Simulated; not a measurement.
# NZnLi, r2SCAN: a self-consistent calculation at fixed positions

Program: an electronic-structure code (development build), plane waves with its own PAW datasets. The cell matches entry 1528616 of the Crystallography Open Database, at 1.002 times its volume per atom.

## Input

Lengths are in Å, energies in eV and positions fractional. Keys for the starting density, mixing and convergence are left out.

```yaml
crystal:
  lattice:
    - [0.0, 2.440054, 2.440054]
    - [2.440054, 0.0, 2.440054]
    - [2.440054, 2.440054, 0.0]
  atoms:
    - { symbol: "N", position: [0.0, 0.0, 0.0] }
    - { symbol: Zn, position: [0.75, 0.75, 0.75] }
    - { symbol: Li, position: [0.25, 0.25, 0.25] }
kpoints:
  mp_grid: { grid: [6, 6, 6], shift: [0.0, 0.0, 0.0] }
magnetization:
  spin_polarized: false
scf:
  occupations: { method: fermi_dirac }
  lower_state_search: "off"
hamiltonian:
  pseudopotentials: { kind: paw }
  xc: r2scan
basis:
  ecutwfc: 500
```

## Result

- Free energy: -3916.7783 eV per cell, -1305.5928 eV per atom (its zero depends on the PAW datasets)
- Energy extrapolated to zero smearing: -3916.7782 eV per cell
- Valence electrons: 20
- k-points at the start of the run: 16
- Spin: not polarised

Electrons near each atom are the smooth valence density's integral over a sphere (radii in Å: N 1.02, Zn 1.40, Li 1.40). The spheres may overlap, only waves up to 11 Å⁻¹ are summed, and the values aren't ionic charges.

| Atom | Electrons |
|---|---|
| N 1 | 4.86 |
| Zn 2 | 11.68 |
| Li 3 | 3.76 |

Long-wave Fourier components of the smooth valence density, as its integral over the cell times exp(-iG·r), in electrons:

| h k l | d, Å | Re | Im |
|---|---|---|---|
| 0 0 1 | 2.817 | 3.33 | 6.32 |
| 0 1 0 | 2.817 | 3.33 | 6.32 |
| 1 0 0 | 2.817 | 3.33 | 6.32 |
| 1 1 1 | 2.817 | 3.33 | -6.32 |
| 0 1 1 | 2.440 | -6.34 | 0.00 |
| 1 0 1 | 2.440 | -6.34 | 0.00 |
| 1 1 0 | 2.440 | -6.34 | 0.00 |
| 0 1 -1 | 1.725 | 8.45 | 0.00 |
| 1 0 -1 | 1.725 | 8.45 | 0.00 |
| 1 1 2 | 1.725 | 8.45 | 0.00 |
| 1 2 1 | 1.725 | 8.45 | 0.00 |
| 1 -1 0 | 1.725 | 8.45 | 0.00 |
| 2 1 1 | 1.725 | 8.45 | 0.00 |
| 0 1 2 | 1.471 | 0.90 | -3.58 |

This state isn't known to be the ground state.
